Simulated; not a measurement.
# Ho3Ag3Sn3, PBE: a self-consistent calculation at fixed positions

Program: an electronic-structure code (development build), plane waves with its own PAW datasets. The cell is a known structure type with other elements put in, then strained and with its atoms displaced. It was generated, and needn't be a real material.

## Input

Lengths are in Å, energies in eV and positions fractional. Keys for the starting density, mixing and convergence are left out.

```yaml
crystal:
  lattice:
    - [7.20818, 0.013397, 0.197106]
    - [-3.592488, 6.549781, -0.148877]
    - [0.116447, -0.03433, 4.241226]
  atoms:
    - { symbol: Ho, position: [0.547072, 0.982312, 0.050514] }
    - { symbol: Ho, position: [0.431494, 0.384312, 0.000282] }
    - { symbol: Ho, position: [0.011464, 0.597124, 0.021579] }
    - { symbol: Ag, position: [0.355201, 0.64432, 0.543009] }
    - { symbol: Ag, position: [0.654239, 0.319476, 0.44417] }
    - { symbol: Ag, position: [0.955311, 0.952007, 0.958462] }
    - { symbol: Sn, position: [0.223853, 0.975911, 0.479983] }
    - { symbol: Sn, position: [0.733466, 0.738728, 0.545905] }
    - { symbol: Sn, position: [0.997557, 0.276149, 0.434662] }
kpoints:
  mp_grid: { grid: [3, 3, 4], shift: [0.0, 0.5, 0.5] }
magnetization:
  spin_polarized: false
scf:
  occupations: { method: fermi_dirac }
  lower_state_search: "off"
hamiltonian:
  pseudopotentials: { kind: paw }
  xc: pbe
basis:
  ecutwfc: 420
```

## Result

- Free energy: -74797.2551 eV per cell, -8310.8061 eV per atom (its zero depends on the PAW datasets)
- Energy extrapolated to zero smearing: -74796.2141 eV per cell
- Valence electrons: 162
- k-points at the start of the run: 18
- Spin: not polarised

Electrons near each atom are the smooth valence density's integral over a sphere (radii in Å: Ho 1.40, Ag 1.40, Sn 1.40). The spheres may overlap, only waves up to 11 Å⁻¹ are summed, and the values aren't ionic charges.

| Atom | Electrons |
|---|---|
| Ho 1 | 19.04 |
| Ho 2 | 19.01 |
| Ho 3 | 19.02 |
| Ag 4 | 18.33 |
| Ag 5 | 18.33 |
| Ag 6 | 18.36 |
| Sn 7 | 12.41 |
| Sn 8 | 12.56 |
| Sn 9 | 12.35 |

Long-wave Fourier components of the smooth valence density, as its integral over the cell times exp(-iG·r), in electrons:

| h k l | d, Å | Re | Im |
|---|---|---|---|
| 0 1 0 | 6.556 | -2.98 | 5.42 |
| 1 0 0 | 6.322 | -7.08 | 1.96 |
| 1 -1 0 | 6.300 | -0.92 | -5.90 |
| 0 0 1 | 4.236 | 4.14 | -7.16 |
| 1 1 0 | 3.743 | 11.8 | 16.7 |
| 1 -2 0 | 3.729 | 15.3 | 0.66 |
| 1 -1 1 | 3.609 | -0.09 | 6.76 |
| 2 -1 0 | 3.600 | 11.4 | -2.83 |
| 1 0 1 | 3.587 | 10.7 | 2.76 |
| 0 1 -1 | 3.584 | 23.5 | 4.13 |
| 0 1 1 | 3.532 | -2.36 | 3.04 |
| 1 0 -1 | 3.455 | 3.83 | -1.72 |
| 1 -1 -1 | 3.428 | 8.95 | -22.0 |
| 0 2 0 | 3.278 | 11.1 | 13.1 |

This state isn't known to be the ground state.
